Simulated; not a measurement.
# Re4Ni4Si4, a composed functional: a self-consistent calculation at fixed positions

Program: an electronic-structure code (development build), plane waves with its own PAW datasets. The cell is a known structure type with other elements put in, at an estimated volume. It was generated, and needn't be a real material.

## Input

Lengths are in Å, energies in eV and positions fractional. Keys for the starting density, mixing and convergence are left out.

```yaml
crystal:
  lattice:
    - [6.154973, 0.0, 0.0]
    - [0.0, 3.510122, 0.0]
    - [0.0, 0.0, 7.142297]
  atoms:
    - { symbol: Re, position: [0.021, 0.25, 0.18] }
    - { symbol: Re, position: [0.479, 0.75, 0.68] }
    - { symbol: Re, position: [0.521, 0.25, 0.32] }
    - { symbol: Re, position: [0.979, 0.75, 0.82] }
    - { symbol: Ni, position: [0.142, 0.25, 0.561] }
    - { symbol: Ni, position: [0.358, 0.75, 0.061] }
    - { symbol: Ni, position: [0.642, 0.25, 0.939] }
    - { symbol: Ni, position: [0.858, 0.75, 0.439] }
    - { symbol: Si, position: [0.765, 0.25, 0.623] }
    - { symbol: Si, position: [0.735, 0.75, 0.123] }
    - { symbol: Si, position: [0.265, 0.25, 0.877] }
    - { symbol: Si, position: [0.235, 0.75, 0.377] }
kpoints:
  mp_grid: { grid: [3, 5, 3], shift: [0.5, 0.5, 0.0] }
magnetization:
  spin_polarized: false
scf:
  occupations: { method: fermi_dirac }
  lower_state_search: "off"
hamiltonian:
  pseudopotentials: { kind: paw }
  xc: { exchange: { rpw86: 0.68, pbe: 0.32 }, correlation: pbe }
basis:
  ecutwfc: 420
```

## Result

- Free energy: -69685.8298 eV per cell, -5807.1525 eV per atom (its zero depends on the PAW datasets)
- Energy extrapolated to zero smearing: -69685.6599 eV per cell
- Valence electrons: 148
- k-points at the start of the run: 12
- Spin: not polarised

Electrons near each atom are the smooth valence density's integral over a sphere (radii in Å: Re 1.40, Ni 1.38, Si 1.40). The spheres may overlap, only waves up to 11 Å⁻¹ are summed, and the values aren't ionic charges.

| Atom | Electrons |
|---|---|
| Re 1 | 13.59 |
| Re 2 | 13.59 |
| Re 3 | 13.59 |
| Re 4 | 13.59 |
| Ni 5 | 18.25 |
| Ni 6 | 18.25 |
| Ni 7 | 18.25 |
| Ni 8 | 18.25 |
| Si 9 | 4.17 |
| Si 10 | 4.17 |
| Si 11 | 4.17 |
| Si 12 | 4.17 |

Long-wave Fourier components of the smooth valence density, as its integral over the cell times exp(-iG·r), in electrons:

| h k l | d, Å | Re | Im |
|---|---|---|---|
| 1 0 1 | 4.662 | -18.2 | 0.00 |
| 1 0 -1 | 4.662 | -18.2 | 0.00 |
| 0 0 2 | 3.571 | 17.9 | 0.00 |
| 0 1 1 | 3.150 | -6.89 | 0.00 |
| 0 1 -1 | 3.150 | 6.89 | 0.00 |
| 1 0 2 | 3.089 | -28.6 | 0.00 |
| 1 0 -2 | 3.089 | 28.6 | 0.00 |
| 2 0 0 | 3.078 | 16.2 | 0.00 |
| 2 0 1 | 2.826 | 11.7 | 0.00 |
| 2 0 -1 | 2.826 | -11.7 | 0.00 |
| 1 1 1 | 2.804 | 33.8 | 0.00 |
| 1 1 -1 | 2.804 | 33.8 | 0.00 |
| 1 -1 1 | 2.804 | -33.8 | 0.00 |
| 1 -1 -1 | 2.804 | -33.8 | 0.00 |

This state isn't known to be the ground state.
